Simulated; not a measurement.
# I12Cs3KPt2, r2SCAN: a self-consistent calculation at fixed positions

Program: an electronic-structure code (development build), plane waves with its own PAW datasets. The cell is a crystal's, with a point defect. It was generated, and needn't be a real material.

## Input

Lengths are in Å, energies in eV and positions fractional. Keys for the starting density, mixing and convergence are left out.

```yaml
crystal:
  lattice:
    - [-5.25781, 11.478921, 5.578239]
    - [5.709078, 0.065552, 5.898402]
    - [5.880466, 6.103706, -0.105835]
  atoms:
    - { symbol: I, position: [0.38483, 0.604165, 0.21905] }
    - { symbol: I, position: [0.881308, 0.091897, 0.25423] }
    - { symbol: I, position: [0.126563, 0.908409, 0.200731] }
    - { symbol: I, position: [0.606705, 0.360463, 0.265379] }
    - { symbol: I, position: [0.112939, 0.863469, 0.76451] }
    - { symbol: I, position: [0.613675, 0.398514, 0.74949] }
    - { symbol: I, position: [0.396706, 0.600961, 0.760886] }
    - { symbol: I, position: [0.888036, 0.148135, 0.711962] }
    - { symbol: I, position: [0.122946, 0.34449, 0.737485] }
    - { symbol: I, position: [0.597804, 0.821533, 0.813855] }
    - { symbol: I, position: [0.378432, 0.144858, 0.223836] }
    - { symbol: I, position: [0.908399, 0.635923, 0.221815] }
    - { symbol: Cs, position: [0.123931, 0.384843, 0.254165] }
    - { symbol: Cs, position: [0.605107, 0.87055, 0.290983] }
    - { symbol: K, position: [0.387874, 0.123788, 0.754954] }
    - { symbol: Cs, position: [0.892138, 0.630783, 0.725064] }
    - { symbol: Pt, position: [0.991102, 0.972236, 0.014996] }
    - { symbol: Pt, position: [0.498216, 0.513205, 0.025667] }
kpoints:
  mp_grid: { grid: [2, 3, 3], shift: [0.0, 0.5, 0.0] }
magnetization:
  spin_polarized: false
scf:
  occupations: { method: gaussian, width: 0.0476 }
  lower_state_search: "off"
hamiltonian:
  pseudopotentials: { kind: paw }
  xc: r2scan
basis:
  ecutwfc: 500
```

## Result

- Free energy: -134023.6930 eV per cell, -7445.7607 eV per atom (its zero depends on the PAW datasets)
- Energy extrapolated to zero smearing: -134023.6930 eV per cell
- Valence electrons: 276
- k-points at the start of the run: 10
- Spin: not polarised

Electrons near each atom are the smooth valence density's integral over a sphere (radii in Å: I 1.40, Cs 1.40, K 1.40, Pt 1.40). The spheres may overlap, only waves up to 11 Å⁻¹ are summed, and the values aren't ionic charges.

| Atom | Electrons |
|---|---|
| I 1 | 15.39 |
| I 2 | 15.09 |
| I 3 | 15.06 |
| I 4 | 15.08 |
| I 5 | 15.08 |
| I 6 | 15.08 |
| I 7 | 15.07 |
| I 8 | 15.04 |
| I 9 | 15.06 |
| I 10 | 15.24 |
| I 11 | 15.08 |
| I 12 | 15.16 |
| Cs 13 | 6.68 |
| Cs 14 | 6.67 |
| K 15 | 7.78 |
| Cs 16 | 6.67 |
| Pt 17 | 16.87 |
| Pt 18 | 17.31 |

Long-wave Fourier components of the smooth valence density, as its integral over the cell times exp(-iG·r), in electrons:

| h k l | d, Å | Re | Im |
|---|---|---|---|
| 1 0 0 | 12.881 | -2.53 | -5.20 |
| 1 0 1 | 7.303 | -6.43 | -7.82 |
| 0 1 0 | 7.121 | -4.28 | 1.57 |
| 0 1 1 | 7.008 | 0.91 | 10.1 |
| 0 0 1 | 6.946 | 43.6 | -3.41 |
| 1 1 1 | 6.789 | 49.3 | -0.67 |
| 1 -1 0 | 6.676 | 50.8 | -2.03 |
| 2 0 0 | 6.441 | 65.2 | 2.16 |
| 2 0 1 | 5.890 | 63.3 | -0.91 |
| 1 1 0 | 5.867 | 63.6 | 0.58 |
| 1 -1 -1 | 5.672 | 61.5 | -4.42 |
| 1 0 -1 | 5.364 | -4.69 | -6.21 |
| 2 1 1 | 5.339 | -1.13 | 9.54 |
| 2 -1 0 | 5.184 | -9.26 | -9.01 |

This state isn't known to be the ground state.
